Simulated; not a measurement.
# V2Ca6N6, PBE: a self-consistent calculation at fixed positions

Program: an electronic-structure code (development build), plane waves with its own PAW datasets. The cell is strained, with displaced atoms. It was generated, and needn't be a real material.

## Input

Lengths are in Å, energies in eV and positions fractional. Keys for the starting density, mixing and convergence are left out.

```yaml
crystal:
  lattice:
    - [6.711126, -0.007021, -0.055909]
    - [-0.005293, 5.060794, -0.012914]
    - [1.240033, -0.01817, 6.580856]
  atoms:
    - { symbol: V, position: [0.794687, 0.243341, 0.307882] }
    - { symbol: V, position: [0.2079, 0.751613, 0.701631] }
    - { symbol: Ca, position: [0.3961, 0.262215, 0.890434] }
    - { symbol: Ca, position: [0.601657, 0.745223, 0.10568] }
    - { symbol: Ca, position: [0.907098, 0.252542, 0.836783] }
    - { symbol: Ca, position: [0.095567, 0.741022, 0.165566] }
    - { symbol: Ca, position: [0.333766, 0.245562, 0.405435] }
    - { symbol: Ca, position: [0.671747, 0.740251, 0.605451] }
    - { symbol: "N", position: [0.622376, 0.258063, 0.123223] }
    - { symbol: "N", position: [0.3706, 0.751108, 0.874497] }
    - { symbol: "N", position: [0.327079, 0.748635, 0.429286] }
    - { symbol: "N", position: [0.689555, 0.240772, 0.565464] }
    - { symbol: "N", position: [0.929304, 0.759676, 0.817176] }
    - { symbol: "N", position: [0.080326, 0.252907, 0.175143] }
kpoints:
  mp_grid: { grid: [3, 4, 3], shift: [0.5, 0.5, 0.0] }
magnetization:
  spin_polarized: false
scf:
  occupations: { method: fermi_dirac }
  lower_state_search: "off"
hamiltonian:
  pseudopotentials: { kind: paw }
  xc: pbe
basis:
  ecutwfc: 420
```

## Result

- Free energy: -19044.3652 eV per cell, -1360.3118 eV per atom (its zero depends on the PAW datasets)
- Energy extrapolated to zero smearing: -19044.3596 eV per cell
- Valence electrons: 116
- k-points at the start of the run: 18
- Spin: not polarised

Electrons near each atom are the smooth valence density's integral over a sphere (radii in Å: V 1.40, Ca 1.40, N 1.02). The spheres may overlap, only waves up to 11 Å⁻¹ are summed, and the values aren't ionic charges.

| Atom | Electrons |
|---|---|
| V 1 | 13.28 |
| V 2 | 13.43 |
| Ca 3 | 8.61 |
| Ca 4 | 8.60 |
| Ca 5 | 8.57 |
| Ca 6 | 8.57 |
| Ca 7 | 8.58 |
| Ca 8 | 8.59 |
| N 9 | 4.90 |
| N 10 | 5.01 |
| N 11 | 4.80 |
| N 12 | 4.90 |
| N 13 | 4.79 |
| N 14 | 4.75 |

Long-wave Fourier components of the smooth valence density, as its integral over the cell times exp(-iG·r), in electrons:

| h k l | d, Å | Re | Im |
|---|---|---|---|
| 1 0 0 | 6.605 | -3.66 | -0.34 |
| 0 0 1 | 6.591 | 2.82 | 0.77 |
| 1 0 1 | 5.143 | 11.3 | -0.60 |
| 0 1 0 | 5.061 | -0.88 | 0.01 |
| 1 0 -1 | 4.301 | -3.80 | -1.14 |
| 0 1 -1 | 4.024 | 15.1 | 0.68 |
| 1 -1 0 | 4.019 | -15.3 | 0.62 |
| 1 1 0 | 4.015 | 16.6 | 0.12 |
| 0 1 1 | 4.004 | -17.3 | 0.61 |
| 1 -1 1 | 3.616 | 5.93 | 0.89 |
| 1 1 1 | 3.598 | -4.64 | 0.65 |
| 2 0 0 | 3.303 | -14.3 | 0.69 |
| 0 0 2 | 3.295 | -13.1 | 0.67 |
| 1 1 -1 | 3.281 | -1.03 | -0.15 |

This state isn't known to be the ground state.
